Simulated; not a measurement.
# Ga4Zn2, r2SCAN: a self-consistent calculation at fixed positions

Program: an electronic-structure code (development build), plane waves with its own PAW datasets. The cell is a known structure type with other elements put in, at an estimated volume. It was generated, and needn't be a real material.

## Input

Lengths are in Å, energies in eV and positions fractional. Keys for the starting density, mixing and convergence are left out.

```yaml
crystal:
  lattice:
    - [-2.000007, 3.19518, 3.823201]
    - [4.000013, 0.0, 0.0]
    - [2.000007, 3.19518, -3.823201]
  atoms:
    - { symbol: Ga, position: [0.202, 0.159, 0.884] }
    - { symbol: Ga, position: [0.616, 0.159, 0.298] }
    - { symbol: Ga, position: [0.798, 0.841, 0.116] }
    - { symbol: Ga, position: [0.384, 0.841, 0.702] }
    - { symbol: Zn, position: [0.807, 0.557, 0.693] }
    - { symbol: Zn, position: [0.193, 0.443, 0.307] }
kpoints:
  mp_grid: { grid: [4, 5, 4], shift: [0.0, 0.0, 0.0] }
magnetization:
  spin_polarized: false
scf:
  occupations: { method: gaussian, width: 0.026 }
  lower_state_search: "off"
hamiltonian:
  pseudopotentials: { kind: paw }
  xc: r2scan
basis:
  ecutwfc: 500
```

## Result

- Free energy: -21811.0488 eV per cell, -3635.1748 eV per atom (its zero depends on the PAW datasets)
- Energy extrapolated to zero smearing: -21811.0482 eV per cell
- Valence electrons: 76
- k-points at the start of the run: 27
- Spin: not polarised

Electrons near each atom are the smooth valence density's integral over a sphere (radii in Å: Ga 1.40, Zn 1.40). The spheres may overlap, only waves up to 11 Å⁻¹ are summed, and the values aren't ionic charges.

| Atom | Electrons |
|---|---|
| Ga 1 | 12.26 |
| Ga 2 | 12.26 |
| Ga 3 | 12.26 |
| Ga 4 | 12.26 |
| Zn 5 | 11.07 |
| Zn 6 | 11.07 |

Long-wave Fourier components of the smooth valence density, as its integral over the cell times exp(-iG·r), in electrons:

| h k l | d, Å | Re | Im |
|---|---|---|---|
| 1 0 0 | 4.903 | -2.78 | 0.00 |
| 0 0 1 | 4.903 | 2.78 | 0.00 |
| 1 0 -1 | 3.823 | -2.65 | 0.00 |
| 1 -1 -1 | 3.544 | 4.25 | 0.00 |
| 0 1 0 | 3.544 | 4.23 | 0.00 |
| 1 0 1 | 3.195 | 14.9 | 0.00 |
| 0 1 -1 | 2.537 | 18.0 | 0.00 |
| 1 1 0 | 2.537 | -18.0 | 0.00 |
| 1 -1 -2 | 2.537 | 18.0 | 0.00 |
| 2 -1 -1 | 2.537 | -18.0 | 0.00 |
| 2 0 0 | 2.452 | -22.7 | 0.00 |
| 0 0 2 | 2.452 | -22.7 | 0.00 |
| 1 1 1 | 2.373 | 28.2 | 0.00 |
| 2 -1 0 | 2.373 | 28.2 | 0.00 |

This state isn't known to be the ground state.
